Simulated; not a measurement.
# Cs2O, a composed functional: a self-consistent calculation at fixed positions

Program: an electronic-structure code (development build), plane waves with its own PAW datasets. The cell matches entry 9009127 of the Crystallography Open Database, at 1.033 times its volume per atom.

## Input

Lengths are in Å, energies in eV and positions fractional. Keys for the starting density, mixing and convergence are left out.

```yaml
crystal:
  lattice:
    - [2.15110977, 1.24194242, 6.39874288]
    - [-2.15110977, 1.24194242, 6.39874288]
    - [0.0, -2.48388483, 6.39874288]
  atoms:
    - { symbol: Cs, position: [0.256, 0.256, 0.256] }
    - { symbol: Cs, position: [0.744, 0.744, 0.744] }
    - { symbol: O, position: [0.0, 0.0, 0.0] }
kpoints:
  mp_grid: { grid: [5, 5, 5], shift: [0.5, 0.5, 0.5] }
magnetization:
  spin_polarized: false
scf:
  occupations: { method: fermi_dirac, width: 0.1325 }
  lower_state_search: "off"
hamiltonian:
  pseudopotentials: { kind: paw }
  xc: { exchange: slater, correlation: pbe }
basis:
  ecutwfc: 420
```

## Result

- Free energy: -11431.2889 eV per cell, -3810.4296 eV per atom (its zero depends on the PAW datasets)
- Energy extrapolated to zero smearing: -11431.2839 eV per cell
- Valence electrons: 24
- k-points at the start of the run: 19
- Spin: not polarised

Electrons near each atom are the smooth valence density's integral over a sphere (radii in Å: Cs 1.40, O 0.95). The spheres may overlap, only waves up to 11 Å⁻¹ are summed, and the values aren't ionic charges.

| Atom | Electrons |
|---|---|
| Cs 1 | 6.67 |
| Cs 2 | 6.67 |
| O 3 | 5.43 |

Long-wave Fourier components of the smooth valence density, as its integral over the cell times exp(-iG·r), in electrons:

| h k l | d, Å | Re | Im |
|---|---|---|---|
| 1 1 1 | 6.399 | 7.56 | 0.00 |
| 0 1 0 | 3.658 | 4.91 | 0.00 |
| 1 0 0 | 3.658 | 4.91 | 0.00 |
| 0 0 1 | 3.658 | 4.91 | 0.00 |
| 1 1 0 | 3.473 | -2.72 | 0.00 |
| 0 1 1 | 3.473 | -2.72 | 0.00 |
| 1 0 1 | 3.473 | -2.72 | 0.00 |
| 2 2 2 | 3.199 | -1.90 | 0.00 |
| 1 2 1 | 2.943 | 10.1 | 0.00 |
| 2 1 1 | 2.943 | 10.1 | 0.00 |
| 1 1 2 | 2.943 | 10.1 | 0.00 |
| 2 2 1 | 2.674 | 3.37 | 0.00 |
| 2 1 2 | 2.674 | 3.37 | 0.00 |
| 1 2 2 | 2.674 | 3.37 | 0.00 |

This state isn't known to be the ground state.
